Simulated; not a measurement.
# Fe2Ti2O6, PBE +U: a self-consistent calculation at fixed positions

Program: an electronic-structure code (development build), plane waves with its own PAW datasets. The cell matches entry 9000911 of the Crystallography Open Database, at 0.967 times its volume per atom.

## Input

Lengths are in Å, energies in eV and positions fractional. Keys for the starting density, mixing and convergence are left out.

```yaml
crystal:
  lattice:
    - [2.51606002, 1.45264902, 4.64535411]
    - [-2.51606002, 1.45264902, 4.64535411]
    - [0.0, -2.90529805, 4.64535411]
  atoms:
    - { symbol: Fe, position: [0.35542, 0.35542, 0.35542] }
    - { symbol: Fe, position: [0.64458, 0.64458, 0.64458] }
    - { symbol: Ti, position: [0.14645, 0.14645, 0.14645] }
    - { symbol: Ti, position: [0.85355, 0.85355, 0.85355] }
    - { symbol: O, position: [0.5623, 0.95085, 0.2214] }
    - { symbol: O, position: [0.2214, 0.5623, 0.95085] }
    - { symbol: O, position: [0.95085, 0.2214, 0.5623] }
    - { symbol: O, position: [0.4377, 0.04915, 0.7786] }
    - { symbol: O, position: [0.7786, 0.4377, 0.04915] }
    - { symbol: O, position: [0.04915, 0.7786, 0.4377] }
kpoints:
  mp_grid: { grid: [4, 4, 4], shift: [0.0, 0.0, 0.0] }
magnetization:
  spin_polarized: true
scf:
  occupations: { method: fermi_dirac }
hamiltonian:
  pseudopotentials: { kind: paw }
  xc: pbe
  hubbard:
    projectors: all-electron-ortho-atomic
    sites: [{ species: Ti, l: d, u_eff: 1.84 }]
basis:
  ecutwfc: 420
```

## Result

- Free energy: -17368.7226 eV per cell, -1736.8723 eV per atom (its zero depends on the PAW datasets)
- Energy extrapolated to zero smearing: -17368.6467 eV per cell
- Valence electrons: 92
- k-points at the start of the run: 14
- Spin: collinear
- Total spin moment of the cell: about 8.0 μB

Electrons near each atom are the smooth valence density's integral over a sphere (radii in Å: Fe 1.40, Ti 1.40, O 0.95). The spheres may overlap, only waves up to 11 Å⁻¹ are summed, and the values aren't ionic charges. The spin moments are the program's own, from other spheres that don't overlap.

| Atom | Electrons | Spin moment, μB |
|---|---|---|
| Fe 1 | 15.54 | 3.34 |
| Fe 2 | 15.54 | 3.34 |
| Ti 3 | 12.25 | 0.04 |
| Ti 4 | 12.25 | 0.04 |
| O 5 | 5.78 | 0.09 |
| O 6 | 5.78 | 0.09 |
| O 7 | 5.78 | 0.09 |
| O 8 | 5.78 | 0.09 |
| O 9 | 5.78 | 0.09 |
| O 10 | 5.78 | 0.09 |

Long-wave Fourier components of the smooth valence density, as its integral over the cell times exp(-iG·r), in electrons:

| h k l | d, Å | Re | Im |
|---|---|---|---|
| 1 1 1 | 4.645 | 4.34 | 0.00 |
| 0 0 1 | 4.159 | -3.21 | 0.00 |
| 1 0 0 | 4.159 | -3.21 | 0.00 |
| 0 1 0 | 4.159 | -3.21 | 0.00 |
| 1 0 1 | 3.695 | -13.6 | 0.00 |
| 0 1 1 | 3.695 | -13.6 | 0.00 |
| 1 1 0 | 3.695 | -13.6 | 0.00 |
| 1 1 2 | 2.721 | -27.9 | 0.00 |
| 1 2 1 | 2.721 | -27.9 | 0.00 |
| 2 1 1 | 2.721 | -27.9 | 0.00 |
| 0 1 -1 | 2.516 | 21.3 | 0.00 |
| 1 0 -1 | 2.516 | 21.3 | 0.00 |
| 1 -1 0 | 2.516 | 21.3 | 0.00 |
| 1 2 2 | 2.348 | 0.89 | 0.00 |

This state isn't known to be the ground state.
